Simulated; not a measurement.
# Ag2Cd2, HSE06: a self-consistent calculation at fixed positions

Program: an electronic-structure code (development build), plane waves with its own PAW datasets. The cell is strained, with displaced atoms. It was generated, and needn't be a real material.

## Input

Lengths are in Å, energies in eV and positions fractional. Keys for the starting density, mixing and convergence are left out.

```yaml
crystal:
  lattice:
    - [3.285429, 0.046948, -3.477332]
    - [0.066422, 3.293259, 0.019473]
    - [3.329634, 0.085895, 3.521537]
  atoms:
    - { symbol: Ag, position: [0.909839, 0.983285, 0.023667] }
    - { symbol: Ag, position: [0.52237, 0.037949, 0.587482] }
    - { symbol: Cd, position: [0.922684, 0.446014, 0.528149] }
    - { symbol: Cd, position: [0.480261, 0.388595, 0.038493] }
kpoints:
  mp_grid: { grid: [2, 3, 2], shift: [0, 0, 0] }
magnetization:
  spin_polarized: false
scf:
  occupations: { method: fermi_dirac }
hamiltonian:
  pseudopotentials: { kind: paw }
  xc: hse06
basis:
  ecutwfc: 420
```

## Result

The hybrid ran on the mesh above. Its free energy and density were then corrected to a 4×6×4 mesh, by adding the change that a PBE run showed between the two meshes.

- Free energy: -31702.5300 eV per cell, -7925.6325 eV per atom (its zero depends on the PAW datasets)
- Valence electrons: 78
- k-points at the start of the run: 8
- Spin: not polarised

Electrons near each atom are the smooth valence density's integral over a sphere (radii in Å: Ag 1.40, Cd 1.40). The spheres may overlap, only waves up to 11 Å⁻¹ are summed, and the values aren't ionic charges.

| Atom | Electrons |
|---|---|
| Ag 1 | 18.22 |
| Ag 2 | 18.31 |
| Cd 3 | 18.90 |
| Cd 4 | 18.92 |

Long-wave Fourier components of the smooth valence density, as its integral over the cell times exp(-iG·r), in electrons:

| h k l | d, Å | Re | Im |
|---|---|---|---|
| 0 0 1 | 4.836 | 1.96 | 4.94 |
| 1 0 0 | 4.776 | -4.16 | 16.6 |
| 1 0 -1 | 3.499 | -2.07 | 0.35 |
| 1 0 1 | 3.305 | -5.10 | -5.79 |
| 0 1 0 | 3.291 | 2.12 | -15.8 |
| 0 1 1 | 2.769 | 4.67 | 4.34 |
| 1 1 0 | 2.737 | -1.67 | 11.7 |
| 1 -1 0 | 2.683 | -3.05 | -4.53 |
| 0 1 -1 | 2.675 | 3.67 | -4.54 |
| 0 0 2 | 2.418 | 35.4 | -21.6 |
| 1 -1 -1 | 2.411 | 38.2 | 12.2 |
| 2 0 0 | 2.388 | 31.4 | 18.5 |
| 1 1 -1 | 2.384 | 28.6 | 28.5 |
| 1 1 1 | 2.380 | 33.2 | 9.77 |

This state isn't known to be the ground state.
